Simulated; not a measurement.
# Pr4Cu4S8, PBE: a self-consistent calculation at fixed positions

Program: an electronic-structure code (development build), plane waves with its own PAW datasets. The cell is strained, with displaced atoms. It was generated, and needn't be a real material.

## Input

Lengths are in Å, energies in eV and positions fractional. Keys for the starting density, mixing and convergence are left out.

```yaml
crystal:
  lattice:
    - [6.661005, 0.062447, 0.212293]
    - [0.068806, 7.270739, 0.120215]
    - [-0.833832, 0.10309, 6.765109]
  atoms:
    - { symbol: Pr, position: [0.801502, 0.045272, 0.178749] }
    - { symbol: Pr, position: [0.193171, 0.56824, 0.313453] }
    - { symbol: Pr, position: [0.1987, 0.953426, 0.801345] }
    - { symbol: Pr, position: [0.815537, 0.447983, 0.707814] }
    - { symbol: Cu, position: [0.419704, 0.167673, 0.441828] }
    - { symbol: Cu, position: [0.584216, 0.635162, 0.058874] }
    - { symbol: Cu, position: [0.580932, 0.848914, 0.585051] }
    - { symbol: Cu, position: [0.403036, 0.357177, 0.923248] }
    - { symbol: S, position: [0.411715, 0.617196, 0.721813] }
    - { symbol: S, position: [0.597879, 0.113748, 0.769979] }
    - { symbol: S, position: [0.578979, 0.383738, 0.28934] }
    - { symbol: S, position: [0.419338, 0.899938, 0.231487] }
    - { symbol: S, position: [0.075105, 0.23051, 0.501207] }
    - { symbol: S, position: [0.912833, 0.733403, 0.993432] }
    - { symbol: S, position: [0.89992, 0.751453, 0.507534] }
    - { symbol: S, position: [0.082142, 0.270441, 0.003863] }
kpoints:
  mp_grid: { grid: [3, 3, 3], shift: [0.5, 0.5, 0.0] }
magnetization:
  spin_polarized: false
scf:
  occupations: { method: fermi_dirac }
  lower_state_search: "off"
hamiltonian:
  pseudopotentials: { kind: paw }
  xc: pbe
basis:
  ecutwfc: 420
```

## Result

- Free energy: -61474.6032 eV per cell, -3842.1627 eV per atom (its zero depends on the PAW datasets)
- Energy extrapolated to zero smearing: -61473.5965 eV per cell
- Valence electrons: 176
- k-points at the start of the run: 14
- Spin: not polarised

Electrons near each atom are the smooth valence density's integral over a sphere (radii in Å: Pr 1.40, Cu 1.40, S 1.32). The spheres may overlap, only waves up to 11 Å⁻¹ are summed, and the values aren't ionic charges.

| Atom | Electrons |
|---|---|
| Pr 1 | 10.38 |
| Pr 2 | 10.37 |
| Pr 3 | 10.38 |
| Pr 4 | 10.44 |
| Cu 5 | 18.69 |
| Cu 6 | 18.53 |
| Cu 7 | 18.69 |
| Cu 8 | 18.56 |
| S 9 | 5.46 |
| S 10 | 5.42 |
| S 11 | 5.43 |
| S 12 | 5.36 |
| S 13 | 5.39 |
| S 14 | 5.42 |
| S 15 | 5.44 |
| S 16 | 5.41 |

Long-wave Fourier components of the smooth valence density, as its integral over the cell times exp(-iG·r), in electrons:

| h k l | d, Å | Re | Im |
|---|---|---|---|
| 0 1 0 | 7.267 | -3.21 | -0.75 |
| 0 0 1 | 6.786 | 0.55 | 5.94 |
| 1 0 0 | 6.636 | -46.4 | -0.31 |
| 0 1 1 | 5.041 | -24.4 | 1.78 |
| 1 0 -1 | 4.976 | 1.53 | 3.60 |
| 1 1 0 | 4.955 | -19.1 | 1.82 |
| 0 1 -1 | 4.882 | -22.7 | 0.58 |
| 1 -1 0 | 4.847 | 21.1 | 0.49 |
| 1 0 1 | 4.542 | 1.33 | -0.60 |
| 1 -1 -1 | 4.119 | 21.6 | 1.82 |
| 1 1 -1 | 4.093 | 15.7 | 1.20 |
| 1 1 1 | 3.917 | 42.7 | -5.60 |
| 1 -1 1 | 3.789 | 38.4 | 3.07 |
| 0 2 0 | 3.634 | -7.99 | -0.62 |

This state isn't known to be the ground state.
